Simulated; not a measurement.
# Dy2Te2, r2SCAN: a self-consistent calculation at fixed positions

Program: an electronic-structure code (development build), plane waves with its own PAW datasets. The cell is a known structure type with other elements put in, at an estimated volume. It was generated, and needn't be a real material.

## Input

Lengths are in Å, energies in eV and positions fractional. Keys for the starting density, mixing and convergence are left out.

```yaml
crystal:
  lattice:
    - [3.16807958, 3.16807958, 0.0]
    - [-3.16807958, 3.16807958, 0.0]
    - [0.0, 0.0, 6.33615916]
  atoms:
    - { symbol: Dy, position: [0.0, 0.0, 0.0], spin: 4.0 }
    - { symbol: Dy, position: [0.5, 0.5, 0.5], spin: -4.0 }
    - { symbol: Te, position: [0.0, 0.0, 0.5] }
    - { symbol: Te, position: [0.5, 0.5, 0.0] }
kpoints:
  mp_grid: { grid: [4, 4, 3], shift: [0.5, 0.5, 0.0] }
magnetization:
  spin_polarized: true
scf:
  occupations: { method: fermi_dirac }
hamiltonian:
  pseudopotentials: { kind: paw }
  xc: r2scan
basis:
  ecutwfc: 500
```

## Result

- Free energy: -35233.2624 eV per cell, -8808.3156 eV per atom (its zero depends on the PAW datasets)
- Energy extrapolated to zero smearing: -35233.1613 eV per cell
- Valence electrons: 72
- k-points at the start of the run: 24 (the crystal's symmetry wasn't imposed)
- Spin: collinear
- Total spin moment of the cell: about 0.0 μB

Electrons near each atom are the smooth valence density's integral over a sphere (radii in Å: Dy 1.40, Te 1.40). The spheres may overlap, only waves up to 11 Å⁻¹ are summed, and the values aren't ionic charges. The spin moments are the program's own, from other spheres that don't overlap.

| Atom | Electrons | Spin moment, μB |
|---|---|---|
| Dy 1 | 17.81 | 4.37 |
| Dy 2 | 17.81 | -4.37 |
| Te 3 | 14.29 | 0.01 |
| Te 4 | 14.29 | -0.01 |

Long-wave Fourier components of the smooth valence density, as its integral over the cell times exp(-iG·r), in electrons:

| h k l | d, Å | Re | Im |
|---|---|---|---|
| 0 1 1 | 3.658 | 6.54 | 0.00 |
| 0 1 -1 | 3.658 | 6.54 | 0.00 |
| 1 0 1 | 3.658 | 6.53 | 0.00 |
| 1 0 -1 | 3.658 | 6.53 | 0.00 |
| 0 0 2 | 3.168 | 46.0 | 0.00 |
| 1 1 0 | 3.168 | 46.0 | 0.00 |
| 1 -1 0 | 3.168 | 46.0 | 0.00 |
| 0 2 0 | 2.240 | 33.6 | 0.00 |
| 1 1 2 | 2.240 | 33.6 | 0.00 |
| 1 1 -2 | 2.240 | 33.6 | 0.00 |
| 1 -1 2 | 2.240 | 33.6 | 0.00 |
| 1 -1 -2 | 2.240 | 33.6 | 0.00 |
| 2 0 0 | 2.240 | 33.6 | 0.00 |
| 0 1 3 | 1.910 | 5.45 | 0.00 |

This state isn't known to be the ground state. An open f shell has many self-consistent states, and a run often ends in a higher one.
